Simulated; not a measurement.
# TeBi2BrP4, PBE: a self-consistent calculation at fixed positions

Program: an electronic-structure code (development build), plane waves with its own PAW datasets. The cell is a known structure type with other elements put in, at an estimated volume. It was generated, and needn't be a real material.

## Input

Lengths are in Å, energies in eV and positions fractional. Keys for the starting density, mixing and convergence are left out.

```yaml
crystal:
  lattice:
    - [4.279339, 0.0, 0.0]
    - [0.0, 4.279339, 0.0]
    - [0.0, 0.0, 10.149074]
  atoms:
    - { symbol: Te, position: [0.0, 0.0, 0.0] }
    - { symbol: Bi, position: [0.5, 0.5, 0.7282] }
    - { symbol: Bi, position: [0.5, 0.5, 0.2718] }
    - { symbol: Br, position: [0.0, 0.0, 0.5] }
    - { symbol: P, position: [0.5, 0.0, 0.853] }
    - { symbol: P, position: [0.0, 0.5, 0.853] }
    - { symbol: P, position: [0.5, 0.0, 0.147] }
    - { symbol: P, position: [0.0, 0.5, 0.147] }
kpoints:
  mp_grid: { grid: [4, 4, 2], shift: [0.0, 0.0, 0.5] }
magnetization:
  spin_polarized: false
scf:
  occupations: { method: fermi_dirac }
  lower_state_search: "off"
hamiltonian:
  pseudopotentials: { kind: paw }
  xc: pbe
basis:
  ecutwfc: 420
```

## Result

- Free energy: -37572.2389 eV per cell, -4696.5299 eV per atom (its zero depends on the PAW datasets)
- Energy extrapolated to zero smearing: -37572.1754 eV per cell
- Valence electrons: 73
- k-points at the start of the run: 6
- Spin: not polarised

Electrons near each atom are the smooth valence density's integral over a sphere (radii in Å: Te 1.40, Bi 1.40, Br 1.40, P 1.39). The spheres may overlap, only waves up to 11 Å⁻¹ are summed, and the values aren't ionic charges.

| Atom | Electrons |
|---|---|
| Te 1 | 14.32 |
| Bi 2 | 13.07 |
| Bi 3 | 13.07 |
| Br 4 | 5.99 |
| P 5 | 4.77 |
| P 6 | 4.77 |
| P 7 | 4.77 |
| P 8 | 4.77 |

Long-wave Fourier components of the smooth valence density, as its integral over the cell times exp(-iG·r), in electrons:

| h k l | d, Å | Re | Im |
|---|---|---|---|
| 0 0 1 | 10.149 | 15.7 | 0.00 |
| 0 0 2 | 5.074 | -7.93 | 0.00 |
| 0 1 0 | 4.279 | -4.59 | 0.00 |
| 1 0 0 | 4.279 | -4.59 | 0.00 |
| 0 1 1 | 3.943 | 9.74 | 0.00 |
| 0 1 -1 | 3.943 | 9.74 | 0.00 |
| 1 0 1 | 3.943 | 9.74 | 0.00 |
| 1 0 -1 | 3.943 | 9.74 | 0.00 |
| 0 0 3 | 3.383 | 5.34 | 0.00 |
| 0 1 2 | 3.271 | 29.9 | 0.00 |
| 0 1 -2 | 3.271 | 29.9 | 0.00 |
| 1 0 2 | 3.271 | 29.9 | 0.00 |
| 1 0 -2 | 3.271 | 29.9 | 0.00 |
| 1 1 0 | 3.026 | 20.9 | 0.00 |

This state isn't known to be the ground state.
